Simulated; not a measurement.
# As2Pt2La2, r2SCAN: a self-consistent calculation at fixed positions

Program: an electronic-structure code (development build), plane waves with its own PAW datasets. The cell is a known structure type with other elements put in, at an estimated volume, with no exact symmetry. It was generated, and needn't be a real material.

## Input

Lengths are in Å, energies in eV and positions fractional. Keys for the starting density, mixing and convergence are left out.

```yaml
crystal:
  lattice:
    - [0.0115122, 4.19395745, -0.08783345]
    - [4.19747313, 0.0115122, -0.11544305]
    - [2.31059255, 2.25954208, -7.29066567]
  atoms:
    - { symbol: As, position: [0.011969, 0.990736, 0.005098] }
    - { symbol: As, position: [0.793106, 0.248561, 0.504434] }
    - { symbol: Pt, position: [0.150108, 0.183939, 0.674997] }
    - { symbol: Pt, position: [0.94274, 0.43248, 0.153954] }
    - { symbol: La, position: [0.575862, 0.570078, 0.833152] }
    - { symbol: La, position: [0.300603, 0.840088, 0.344843] }
kpoints:
  mp_grid: { grid: [5, 5, 3], shift: [0.5, 0.0, 0.5] }
magnetization:
  spin_polarized: false
scf:
  occupations: { method: fermi_dirac }
  lower_state_search: "off"
hamiltonian:
  pseudopotentials: { kind: paw }
  xc: r2scan
basis:
  ecutwfc: 500
```

## Result

- Free energy: -47339.6905 eV per cell, -7889.9484 eV per atom (its zero depends on the PAW datasets)
- Energy extrapolated to zero smearing: -47339.6475 eV per cell
- Valence electrons: 88
- k-points at the start of the run: 38
- Spin: not polarised

Electrons near each atom are the smooth valence density's integral over a sphere (radii in Å: As 1.40, Pt 1.40, La 1.40). The spheres may overlap, only waves up to 11 Å⁻¹ are summed, and the values aren't ionic charges.

| Atom | Electrons |
|---|---|
| As 1 | 14.77 |
| As 2 | 14.64 |
| Pt 3 | 17.40 |
| Pt 4 | 17.38 |
| La 5 | 8.26 |
| La 6 | 8.25 |

Long-wave Fourier components of the smooth valence density, as the integral over the cell of the density times exp(-iG·r), in electrons:

| h k l | d, Å | Re | Im |
|---|---|---|---|
| 0 0 1 | 7.176 | 1.31 | 1.40 |
| 0 1 1 | 4.086 | 6.52 | 20.7 |
| 1 0 1 | 4.070 | 16.8 | -6.84 |
| 1 0 0 | 3.978 | 28.3 | 1.44 |
| 0 1 0 | 3.965 | 2.86 | -21.4 |
| 0 0 2 | 3.588 | 5.99 | -14.0 |
| 0 1 2 | 3.244 | -6.08 | -0.17 |
| 1 0 2 | 3.221 | 6.84 | -7.25 |
| 1 0 -1 | 3.088 | 3.25 | 4.00 |
| 0 1 -1 | 3.069 | -7.81 | 4.82 |
| 1 1 1 | 2.969 | 0.53 | 3.89 |
| 1 -1 0 | 2.959 | 0.18 | 3.35 |
| 1 1 2 | 2.814 | 13.5 | 21.3 |
| 1 -1 -1 | 2.744 | 14.0 | -26.0 |

This state isn't known to be the ground state.
